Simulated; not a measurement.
# Al2As2Ba3, PBE: a self-consistent calculation at fixed positions

Program: an electronic-structure code (development build), plane waves with its own PAW datasets. The cell is a known structure type with other elements put in, then strained and with its atoms displaced. It was generated, and needn't be a real material.

## Input

Lengths are in Å, energies in eV and positions fractional. Keys for the starting density, mixing and convergence are left out.

```yaml
crystal:
  lattice:
    - [-0.008854, 0.001755, 5.074368]
    - [4.446612, 0.013231, -0.007777]
    - [2.257447, 9.953211, -2.53761]
  atoms:
    - { symbol: Al, position: [0.436794, 0.059337, 0.876972] }
    - { symbol: Al, position: [0.56279, 0.937457, 0.125173] }
    - { symbol: As, position: [0.363551, 0.638932, 0.726271] }
    - { symbol: As, position: [0.642422, 0.362452, 0.273404] }
    - { symbol: Ba, position: [0.994571, 0.501239, 0.002514] }
    - { symbol: Ba, position: [0.19253, 0.810541, 0.37045] }
    - { symbol: Ba, position: [0.80984, 0.186337, 0.631144] }
kpoints:
  mp_grid: { grid: [4, 4, 2], shift: [0.5, 0.0, 0.0] }
magnetization:
  spin_polarized: false
scf:
  occupations: { method: fermi_dirac }
  lower_state_search: "off"
hamiltonian:
  pseudopotentials: { kind: paw }
  xc: pbe
basis:
  ecutwfc: 420
```

## Result

- Free energy: -28640.6756 eV per cell, -4091.5251 eV per atom (its zero depends on the PAW datasets)
- Energy extrapolated to zero smearing: -28640.5721 eV per cell
- Valence electrons: 66
- k-points at the start of the run: 16
- Spin: not polarised

Electrons near each atom are the smooth valence density's integral over a sphere (radii in Å: Al 1.40, As 1.40, Ba 1.40). The spheres may overlap, only waves up to 11 Å⁻¹ are summed, and the values aren't ionic charges.

| Atom | Electrons |
|---|---|
| Al 1 | 2.02 |
| Al 2 | 2.03 |
| As 3 | 13.98 |
| As 4 | 13.99 |
| Ba 5 | 7.38 |
| Ba 6 | 7.37 |
| Ba 7 | 7.37 |

Long-wave Fourier components of the smooth valence density, as its integral over the cell times exp(-iG·r), in electrons:

| h k l | d, Å | Re | Im |
|---|---|---|---|
| 0 0 1 | 9.947 | -3.68 | -0.11 |
| 0 0 2 | 4.974 | -19.0 | -0.25 |
| 1 0 0 | 4.918 | -8.41 | 0.49 |
| 1 0 -1 | 4.916 | -8.13 | 0.62 |
| 0 1 1 | 4.345 | -14.4 | 0.22 |
| 0 1 0 | 4.334 | -14.5 | 0.18 |
| 1 0 1 | 4.031 | 15.0 | -0.13 |
| 1 0 -2 | 4.029 | 14.3 | -0.11 |
| 0 1 2 | 3.703 | 6.49 | 0.14 |
| 0 1 -1 | 3.683 | 6.88 | -0.26 |
| 1 -1 -1 | 3.350 | 24.3 | -0.67 |
| 1 1 0 | 3.338 | 24.3 | -0.61 |
| 0 0 3 | 3.316 | 18.8 | -0.24 |
| 1 -1 -2 | 3.179 | -12.1 | -0.20 |

This state isn't known to be the ground state.
